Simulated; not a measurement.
# TlSe2CoIr, r2SCAN: a self-consistent calculation at fixed positions

Program: an electronic-structure code (development build), plane waves with its own PAW datasets. The cell is a crystal's, with a point defect. It was generated, and needn't be a real material.

## Input

Lengths are in Å, energies in eV and positions fractional. Keys for the starting density, mixing and convergence are left out.

```yaml
crystal:
  lattice:
    - [0.029008, 3.959505, 0.082802]
    - [3.915305, 0.029008, -0.020514]
    - [2.008137, 1.849028, -6.949783]
  atoms:
    - { symbol: Tl, position: [0.99084, 0.988013, 0.022589] }
    - { symbol: Se, position: [0.341536, 0.357126, 0.297109] }
    - { symbol: Se, position: [0.630876, 0.628268, 0.708169] }
    - { symbol: Co, position: [0.753492, 0.231639, 0.50561] }
    - { symbol: Ir, position: [0.248073, 0.753283, 0.498723] }
kpoints:
  mp_grid: { grid: [5, 5, 3], shift: [0.5, 0.5, 0.0] }
magnetization:
  spin_polarized: false
scf:
  occupations: { method: fermi_dirac, width: 0.0417 }
  lower_state_search: "off"
hamiltonian:
  pseudopotentials: { kind: paw }
  xc: r2scan
basis:
  ecutwfc: 500
```

## Result

- Free energy: -39494.9376 eV per cell, -7898.9875 eV per atom (its zero depends on the PAW datasets)
- Energy extrapolated to zero smearing: -39494.9154 eV per cell
- Valence electrons: 79
- k-points at the start of the run: 38
- Spin: not polarised

Electrons near each atom are the smooth valence density's integral over a sphere (radii in Å: Tl 1.40, Se 1.40, Co 1.39, Ir 1.40). The spheres may overlap, only waves up to 11 Å⁻¹ are summed, and the values aren't ionic charges.

| Atom | Electrons |
|---|---|
| Tl 1 | 11.15 |
| Se 2 | 15.30 |
| Se 3 | 15.24 |
| Co 4 | 16.75 |
| Ir 5 | 16.15 |

Long-wave Fourier components of the smooth valence density, as its integral over the cell times exp(-iG·r), in electrons:

| h k l | d, Å | Re | Im |
|---|---|---|---|
| 0 0 1 | 6.976 | -28.1 | -1.02 |
| 1 0 0 | 3.849 | -6.18 | 1.07 |
| 0 1 1 | 3.780 | -6.17 | 0.94 |
| 1 0 1 | 3.765 | -7.05 | -3.65 |
| 0 1 0 | 3.759 | -5.92 | -1.97 |
| 0 0 2 | 3.488 | 12.4 | -2.33 |
| 1 0 -1 | 3.078 | 27.4 | 0.94 |
| 0 1 2 | 3.011 | 28.1 | -3.76 |
| 0 1 -1 | 2.979 | 23.9 | 5.19 |
| 1 0 2 | 2.953 | 28.1 | 2.18 |
| 1 1 1 | 2.804 | 5.50 | 1.65 |
| 1 -1 0 | 2.762 | 5.70 | 2.10 |
| 1 1 0 | 2.622 | 22.5 | 1.30 |
| 1 -1 -1 | 2.601 | 19.5 | -0.64 |

This state isn't known to be the ground state.
